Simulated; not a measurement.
# Y2Si2, r2SCAN: a self-consistent calculation at fixed positions

Program: an electronic-structure code (development build), plane waves with its own PAW datasets. The cell is a known structure type with other elements put in, at an estimated volume. It was generated, and needn't be a real material.

## Input

Lengths are in Å, energies in eV and positions fractional. Keys for the starting density, mixing and convergence are left out.

```yaml
crystal:
  lattice:
    - [4.200825, 0.0, 0.0]
    - [2.100413, -5.302297, 0.0]
    - [0.0, 0.0, -3.977211]
  atoms:
    - { symbol: "Y", position: [0.138, 0.724, 0.75] }
    - { symbol: "Y", position: [0.862, 0.276, 0.25] }
    - { symbol: Si, position: [0.417, 0.166, 0.75] }
    - { symbol: Si, position: [0.583, 0.834, 0.25] }
kpoints:
  mp_grid: { grid: [5, 4, 5], shift: [0.0, 0.5, 0.5] }
magnetization:
  spin_polarized: false
scf:
  occupations: { method: fermi_dirac }
  lower_state_search: "off"
hamiltonian:
  pseudopotentials: { kind: paw }
  xc: r2scan
basis:
  ecutwfc: 500
```

## Result

- Free energy: -9001.1521 eV per cell, -2250.2880 eV per atom (its zero depends on the PAW datasets)
- Energy extrapolated to zero smearing: -9001.1171 eV per cell
- Valence electrons: 30
- k-points at the start of the run: 30
- Spin: not polarised

Electrons near each atom are the smooth valence density's integral over a sphere (radii in Å: Y 1.40, Si 1.40). The spheres may overlap, only waves up to 11 Å⁻¹ are summed, and the values aren't ionic charges.

| Atom | Electrons |
|---|---|
| Y 1 | 8.90 |
| Y 2 | 8.90 |
| Si 3 | 3.36 |
| Si 4 | 3.36 |

Long-wave Fourier components of the smooth valence density, as its integral over the cell times exp(-iG·r), in electrons:

| h k l | d, Å | Re | Im |
|---|---|---|---|
| 1 0 0 | 3.906 | 5.49 | 0.00 |
| 1 1 0 | 3.906 | 5.48 | 0.00 |
| 0 1 1 | 3.182 | -8.72 | 0.00 |
| 0 1 -1 | 3.182 | 8.72 | 0.00 |
| 1 0 1 | 2.787 | 8.09 | 0.00 |
| 1 0 -1 | 2.787 | -8.09 | 0.00 |
| 1 1 1 | 2.787 | -8.09 | 0.00 |
| 1 1 -1 | 2.787 | 8.09 | 0.00 |
| 1 2 0 | 2.705 | -7.76 | 0.00 |
| 1 -1 0 | 2.705 | -7.76 | 0.00 |
| 0 2 0 | 2.651 | -9.31 | 0.00 |
| 1 2 1 | 2.236 | -3.99 | 0.00 |
| 1 2 -1 | 2.236 | 3.99 | 0.00 |
| 1 -1 1 | 2.236 | 3.99 | 0.00 |

This state isn't known to be the ground state.
